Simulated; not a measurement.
# Nd2SnZn, PBE: a self-consistent calculation at fixed positions

Program: an electronic-structure code (development build), plane waves with its own PAW datasets. The cell is disordered. It was generated, and needn't be a real material.

## Input

Lengths are in Å, energies in eV and positions fractional. Keys for the starting density, mixing and convergence are left out.

```yaml
crystal:
  lattice:
    - [4.863696, 0.114743, -0.42262]
    - [0.264377, 5.111796, -0.612626]
    - [0.916621, 0.332873, 5.139247]
  atoms:
    - { symbol: Nd, position: [0.030834, 0.836031, 0.968698] }
    - { symbol: Nd, position: [0.066976, 0.324004, 0.474263] }
    - { symbol: Sn, position: [0.501159, 0.24617, 0.916103] }
    - { symbol: Zn, position: [0.435075, 0.792875, 0.43707] }
kpoints:
  mp_grid: { grid: [4, 4, 4], shift: [0.0, 0.0, 0.0] }
magnetization:
  spin_polarized: false
scf:
  occupations: { method: fermi_dirac }
  lower_state_search: "off"
hamiltonian:
  pseudopotentials: { kind: paw }
  xc: pbe
basis:
  ecutwfc: 420
```

## Result

- Free energy: -24002.8339 eV per cell, -6000.7085 eV per atom (its zero depends on the PAW datasets)
- Energy extrapolated to zero smearing: -24002.1590 eV per cell
- Valence electrons: 54
- k-points at the start of the run: 36
- Spin: not polarised

Electrons near each atom are the smooth valence density's integral over a sphere (radii in Å: Nd 1.40, Sn 1.40, Zn 1.40). The spheres may overlap, only waves up to 11 Å⁻¹ are summed, and the values aren't ionic charges.

| Atom | Electrons |
|---|---|
| Nd 1 | 11.50 |
| Nd 2 | 11.51 |
| Sn 3 | 12.23 |
| Zn 4 | 11.01 |

Long-wave Fourier components of the smooth valence density, as its integral over the cell times exp(-iG·r), in electrons:

| h k l | d, Å | Re | Im |
|---|---|---|---|
| 0 0 1 | 5.202 | 0.15 | 2.11 |
| 0 1 0 | 5.130 | 3.78 | -1.70 |
| 1 0 0 | 4.844 | -1.60 | -10.1 |
| 0 1 -1 | 3.753 | -0.10 | -3.14 |
| 1 0 1 | 3.726 | -1.62 | 4.15 |
| 1 1 0 | 3.690 | 0.36 | 1.23 |
| 0 1 1 | 3.560 | 11.1 | -2.27 |
| 1 0 -1 | 3.388 | 1.89 | 5.97 |
| 1 -1 0 | 3.375 | -3.68 | -1.55 |
| 1 1 1 | 3.060 | -0.79 | 25.1 |
| 1 -1 1 | 2.972 | 15.8 | -22.9 |
| 1 1 -1 | 2.962 | 16.7 | 22.1 |
| 1 -1 -1 | 2.709 | -1.46 | -25.1 |
| 0 0 2 | 2.601 | 19.1 | 15.4 |

This state isn't known to be the ground state.
